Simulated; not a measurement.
# Ir6Cr2, RPBE with spin-orbit coupling: a self-consistent calculation at fixed positions

Program: an electronic-structure code (development build), plane waves with its own PAW datasets. The cell is a known structure type with other elements put in, then strained and with its atoms displaced. It was generated, and needn't be a real material.

## Input

Lengths are in Å, energies in eV and positions fractional. Keys for the starting density, mixing and convergence are left out.

```yaml
crystal:
  lattice:
    - [2.616661, 4.674018, 0.019694]
    - [-2.743019, 4.746971, 0.040091]
    - [-0.016301, 0.027585, 4.303512]
  atoms:
    - { symbol: Ir, position: [0.817238, 0.824705, 0.260701], spin: 1, spin_axis: [-0.00379, 0.00641, 0.99997] }
    - { symbol: Ir, position: [0.149708, 0.653728, 0.774147], spin: 1, spin_axis: [-0.00379, 0.00641, 0.99997] }
    - { symbol: Ir, position: [0.372279, 0.848796, 0.196777], spin: 1, spin_axis: [-0.00379, 0.00641, 0.99997] }
    - { symbol: Ir, position: [0.121264, 0.217568, 0.792023], spin: 1, spin_axis: [-0.00379, 0.00641, 0.99997] }
    - { symbol: Ir, position: [0.786086, 0.350787, 0.292261], spin: 1, spin_axis: [-0.00379, 0.00641, 0.99997] }
    - { symbol: Ir, position: [0.69909, 0.118355, 0.704371], spin: 1, spin_axis: [-0.00379, 0.00641, 0.99997] }
    - { symbol: Cr, position: [0.360259, 0.308638, 0.26254], spin: 3, spin_axis: [-0.00379, 0.00641, 0.99997] }
    - { symbol: Cr, position: [0.728244, 0.649497, 0.760977], spin: 3, spin_axis: [-0.00379, 0.00641, 0.99997] }
kpoints:
  mp_grid: { grid: [4, 4, 4], shift: [0.5, 0.5, 0.5] }
magnetization:
  noncollinear: true
  spin_orbit: true
scf:
  occupations: { method: fermi_dirac }
hamiltonian:
  pseudopotentials: { kind: paw_fr }
  xc: rpbe
basis:
  ecutwfc: 420
```

## Result

- Free energy: -78645.0060 eV per cell, -9830.6257 eV per atom (its zero depends on the PAW datasets)
- Energy extrapolated to zero smearing: -78644.8970 eV per cell
- Valence electrons: 130
- k-points at the start of the run: 64
- Spin: spinor wavefunctions
- Total spin moment of the cell: about (-0.1, -0.5, 0.0) μB

Electrons near each atom are the smooth valence density's integral over a sphere (radii in Å: Ir 1.40, Cr 1.40). The spheres may overlap, only waves up to 11 Å⁻¹ are summed, and the values aren't ionic charges. The spin moments are the program's own, under a smooth weight round each atom that overlaps its neighbours', so an atom can show some of a neighbour's spin and they needn't add up to the total.

| Atom | Electrons | Spin moment (x, y, z), μB |
|---|---|---|
| Ir 1 | 16.67 | 0.01, 0.03, 0.00 |
| Ir 2 | 16.42 | 0.01, 0.04, 0.00 |
| Ir 3 | 16.42 | 0.01, 0.04, -0.01 |
| Ir 4 | 16.49 | 0.01, 0.04, 0.00 |
| Ir 5 | 16.49 | 0.01, 0.03, 0.00 |
| Ir 6 | 16.62 | 0.01, 0.02, -0.01 |
| Cr 7 | 13.98 | -0.20, -0.63, -0.03 |
| Cr 8 | 14.58 | -0.02, -0.04, 0.07 |

Long-wave Fourier components of the smooth valence density, as its integral over the cell times exp(-iG·r), in electrons:

| h k l | d, Å | Re | Im |
|---|---|---|---|
| 0 1 0 | 4.712 | -0.20 | -0.59 |
| 1 1 0 | 4.709 | -8.56 | 2.66 |
| 1 0 0 | 4.604 | 3.50 | 10.8 |
| 0 0 1 | 4.303 | 1.54 | 0.09 |
| 0 1 1 | 3.198 | 1.14 | 3.10 |
| 1 1 1 | 3.197 | -7.46 | -8.51 |
| 0 1 -1 | 3.158 | 0.23 | 9.48 |
| 1 1 -1 | 3.157 | 1.34 | -4.55 |
| 1 0 -1 | 3.144 | 0.07 | -25.9 |
| 1 0 1 | 3.144 | 1.80 | 4.98 |
| 1 2 0 | 2.741 | -1.11 | -2.43 |
| 1 -1 0 | 2.679 | -1.41 | 0.36 |
| 2 1 0 | 2.677 | -1.56 | 1.06 |
| 0 2 0 | 2.356 | -25.8 | 0.65 |

This state isn't known to be the ground state.
